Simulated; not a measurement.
# Cd4Tb2, PBE +U: a self-consistent calculation at fixed positions

Program: an electronic-structure code (development build), plane waves with its own PAW datasets. The cell is a known structure type with other elements put in, at an estimated volume. It was generated, and needn't be a real material.

## Input

Lengths are in Å, energies in eV and positions fractional. Keys for the starting density, mixing and convergence are left out.

```yaml
crystal:
  lattice:
    - [4.97750952, 0.0, 0.0]
    - [-2.48875426, 4.31065328, 0.0]
    - [0.0, 0.0, 6.80052321]
  atoms:
    - { symbol: Cd, position: [0.3333, 0.6667, 0.215] }
    - { symbol: Cd, position: [0.3333, 0.6667, 0.715] }
    - { symbol: Cd, position: [0.6667, 0.3333, 0.285] }
    - { symbol: Cd, position: [0.6667, 0.3333, 0.785] }
    - { symbol: Tb, position: [0.0, 0.0, 0.0] }
    - { symbol: Tb, position: [0.0, 0.0, 0.5] }
kpoints:
  mp_grid: { grid: [4, 4, 3], shift: [0.0, 0.0, 0.5] }
magnetization:
  spin_polarized: true
scf:
  occupations: { method: fermi_dirac }
hamiltonian:
  pseudopotentials: { kind: paw }
  xc: pbe
  hubbard:
    projectors: all-electron-ortho-atomic
    sites: [{ species: Tb, l: f, u_eff: 2.29 }]
basis:
  ecutwfc: 420
```

## Result

- Free energy: -52906.5709 eV per cell, -8817.7618 eV per atom (its zero depends on the PAW datasets)
- Energy extrapolated to zero smearing: -52906.4790 eV per cell
- Valence electrons: 118
- k-points at the start of the run: 17
- Spin: collinear
- Total spin moment of the cell: about 12.8 μB

Electrons near each atom are the smooth valence density's integral over a sphere (radii in Å: Cd 1.40, Tb 1.40). The spheres may overlap, only waves up to 11 Å⁻¹ are summed, and the values aren't ionic charges. The spin moments are the program's own, from other spheres that don't overlap.

| Atom | Electrons | Spin moment, μB |
|---|---|---|
| Cd 1 | 18.82 | 0.01 |
| Cd 2 | 18.82 | 0.01 |
| Cd 3 | 18.82 | 0.01 |
| Cd 4 | 18.82 | 0.01 |
| Tb 5 | 16.69 | 6.09 |
| Tb 6 | 16.69 | 6.09 |

Long-wave Fourier components of the smooth valence density, as its integral over the cell times exp(-iG·r), in electrons:

| h k l | d, Å | Re | Im |
|---|---|---|---|
| 1 0 0 | 4.311 | -3.79 | 0.00 |
| 0 1 0 | 4.311 | -3.79 | 0.00 |
| 1 -1 0 | 4.311 | -3.82 | 0.00 |
| 0 0 2 | 3.400 | -27.7 | 0.00 |
| 1 0 2 | 2.670 | 24.9 | 0.00 |
| 1 0 -2 | 2.670 | 61.3 | 0.00 |
| 0 1 2 | 2.670 | 61.3 | 0.00 |
| 0 1 -2 | 2.670 | 24.9 | 0.00 |
| 1 -1 2 | 2.670 | 61.3 | 0.00 |
| 1 -1 -2 | 2.670 | 24.9 | 0.00 |
| 1 1 0 | 2.489 | 65.8 | 0.00 |
| 2 -1 0 | 2.489 | 65.8 | 0.00 |
| 1 -2 0 | 2.489 | 65.8 | 0.00 |
| 2 0 0 | 2.155 | -3.20 | 0.00 |

This state isn't known to be the ground state. An open f shell has many self-consistent states, and a run often ends in a higher one.
